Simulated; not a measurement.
# SnCoS3Cu2, PBE: a self-consistent calculation at fixed positions

Program: an electronic-structure code (development build), plane waves with its own PAW datasets. The cell is a crystal's, with a point defect. It was generated, and needn't be a real material.

## Input

Lengths are in Å, energies in eV and positions fractional. Keys for the starting density, mixing and convergence are left out.

```yaml
crystal:
  lattice:
    - [-0.045342, 5.504928, 0.027862]
    - [5.48828, -0.045342, -0.01544]
    - [2.736906, 2.701937, -5.391882]
  atoms:
    - { symbol: Sn, position: [0.500599, 0.516323, 0.992433] }
    - { symbol: Co, position: [0.017258, 0.996353, 0.985735] }
    - { symbol: S, position: [0.364346, 0.365302, 0.723876] }
    - { symbol: S, position: [0.911166, 0.886211, 0.735036] }
    - { symbol: S, position: [0.098491, 0.63029, 0.269479] }
    - { symbol: Cu, position: [0.753283, 0.25061, 0.497207] }
    - { symbol: Cu, position: [0.25385, 0.748329, 0.505912] }
kpoints:
  mp_grid: { grid: [4, 4, 4], shift: [0.0, 0.5, 0.0] }
magnetization:
  spin_polarized: true
  magnetic_field: -10.79
scf:
  occupations: { method: fermi_dirac }
hamiltonian:
  pseudopotentials: { kind: paw }
  xc: pbe
total_charge: 2
basis:
  ecutwfc: 420
```

## Result

- Free energy: -27119.5922 eV per cell, -3874.2275 eV per atom (its zero depends on the PAW datasets)
- Energy extrapolated to zero smearing: -27119.5040 eV per cell
- Valence electrons: 85
- k-points at the start of the run: 32
- Spin: collinear
- Total spin moment of the cell: about -2.8 μB

Electrons near each atom are the smooth valence density's integral over a sphere (radii in Å: Sn 1.40, Co 1.39, S 1.32, Cu 1.40). The spheres may overlap, only waves up to 11 Å⁻¹ are summed, and the values aren't ionic charges. The spin moments are the program's own, from other spheres that don't overlap.

| Atom | Electrons | Spin moment, μB |
|---|---|---|
| Sn 1 | 11.99 | 0.00 |
| Co 2 | 16.22 | -2.16 |
| S 3 | 5.27 | -0.05 |
| S 4 | 5.31 | -0.05 |
| S 5 | 5.25 | -0.05 |
| Cu 6 | 18.27 | -0.06 |
| Cu 7 | 18.38 | -0.05 |

Long-wave Fourier components of the smooth valence density, as its integral over the cell times exp(-iG·r), in electrons:

| h k l | d, Å | Re | Im |
|---|---|---|---|
| 0 0 1 | 5.398 | -9.80 | 6.91 |
| 1 0 0 | 4.924 | 8.27 | -5.17 |
| 0 1 1 | 4.903 | 7.32 | 5.62 |
| 1 0 1 | 4.884 | 2.96 | -2.86 |
| 0 1 0 | 4.881 | 1.07 | 4.24 |
| 1 -1 0 | 3.918 | -4.78 | -1.43 |
| 1 1 1 | 3.855 | -11.9 | 0.15 |
| 1 -1 -1 | 3.188 | 50.4 | -11.2 |
| 1 -1 1 | 3.154 | 50.1 | 7.85 |
| 1 1 0 | 3.142 | 50.6 | 5.68 |
| 1 1 2 | 3.132 | 51.0 | -8.06 |
| 1 0 -1 | 3.026 | 4.19 | -0.17 |
| 0 1 2 | 3.017 | 6.19 | 0.73 |
| 0 1 -1 | 3.002 | 3.67 | -1.74 |

This state isn't known to be the ground state.
